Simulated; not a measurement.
# Ni2S4InFe, PBE: a self-consistent calculation at fixed positions

Program: an electronic-structure code (development build), plane waves with its own PAW datasets. The cell is a known structure type with other elements put in, then strained and with its atoms displaced. It was generated, and needn't be a real material.

## Input

Lengths are in Å, energies in eV and positions fractional. Keys for the starting density, mixing and convergence are left out.

```yaml
crystal:
  lattice:
    - [5.383519, 0.027963, -0.019399]
    - [0.027963, 5.340713, -0.036056]
    - [-0.019399, -0.036056, 5.352423]
  atoms:
    - { symbol: Ni, position: [0.992339, 0.514237, 0.49117] }
    - { symbol: Ni, position: [0.496929, 0.003574, 0.491233] }
    - { symbol: S, position: [0.255878, 0.244149, 0.215709] }
    - { symbol: S, position: [0.282425, 0.754492, 0.754667] }
    - { symbol: S, position: [0.742795, 0.721242, 0.232991] }
    - { symbol: S, position: [0.772341, 0.26675, 0.758] }
    - { symbol: In, position: [0.05835, 0.009275, 0.997555] }
    - { symbol: Fe, position: [0.51733, 0.503673, 0.960457] }
kpoints:
  mp_grid: { grid: [4, 4, 4], shift: [0.5, 0.0, 0.0] }
magnetization:
  spin_polarized: false
scf:
  occupations: { method: fermi_dirac }
  lower_state_search: "off"
hamiltonian:
  pseudopotentials: { kind: paw }
  xc: pbe
basis:
  ecutwfc: 420
```

## Result

- Free energy: -25365.3824 eV per cell, -3170.6728 eV per atom (its zero depends on the PAW datasets)
- Energy extrapolated to zero smearing: -25365.2241 eV per cell
- Valence electrons: 89
- k-points at the start of the run: 32
- Spin: not polarised

Electrons near each atom are the smooth valence density's integral over a sphere (radii in Å: Ni 1.38, S 1.32, In 1.40, Fe 1.40). The spheres may overlap, only waves up to 11 Å⁻¹ are summed, and the values aren't ionic charges.

| Atom | Electrons |
|---|---|
| Ni 1 | 17.52 |
| Ni 2 | 17.46 |
| S 3 | 5.74 |
| S 4 | 5.65 |
| S 5 | 5.42 |
| S 6 | 5.50 |
| In 7 | 12.14 |
| Fe 8 | 16.00 |

Long-wave Fourier components of the smooth valence density, as its integral over the cell times exp(-iG·r), in electrons:

| h k l | d, Å | Re | Im |
|---|---|---|---|
| 1 0 0 | 5.383 | -4.94 | -1.70 |
| 0 0 1 | 5.352 | -6.37 | 1.96 |
| 0 1 0 | 5.340 | -4.60 | 0.75 |
| 1 1 0 | 3.811 | -9.21 | -7.28 |
| 1 0 -1 | 3.809 | -3.72 | 0.33 |
| 0 1 -1 | 3.806 | -3.49 | 1.06 |
| 1 0 1 | 3.782 | -4.27 | -5.53 |
| 1 -1 0 | 3.772 | -8.48 | -6.47 |
| 0 1 1 | 3.755 | -3.66 | -4.45 |
| 1 1 -1 | 3.126 | 44.1 | -20.8 |
| 1 -1 1 | 3.090 | 45.5 | -7.24 |
| 1 1 1 | 3.083 | 46.0 | 9.71 |
| 1 -1 -1 | 3.076 | 47.4 | 5.41 |
| 2 0 0 | 2.692 | 32.9 | -3.76 |

This state isn't known to be the ground state.
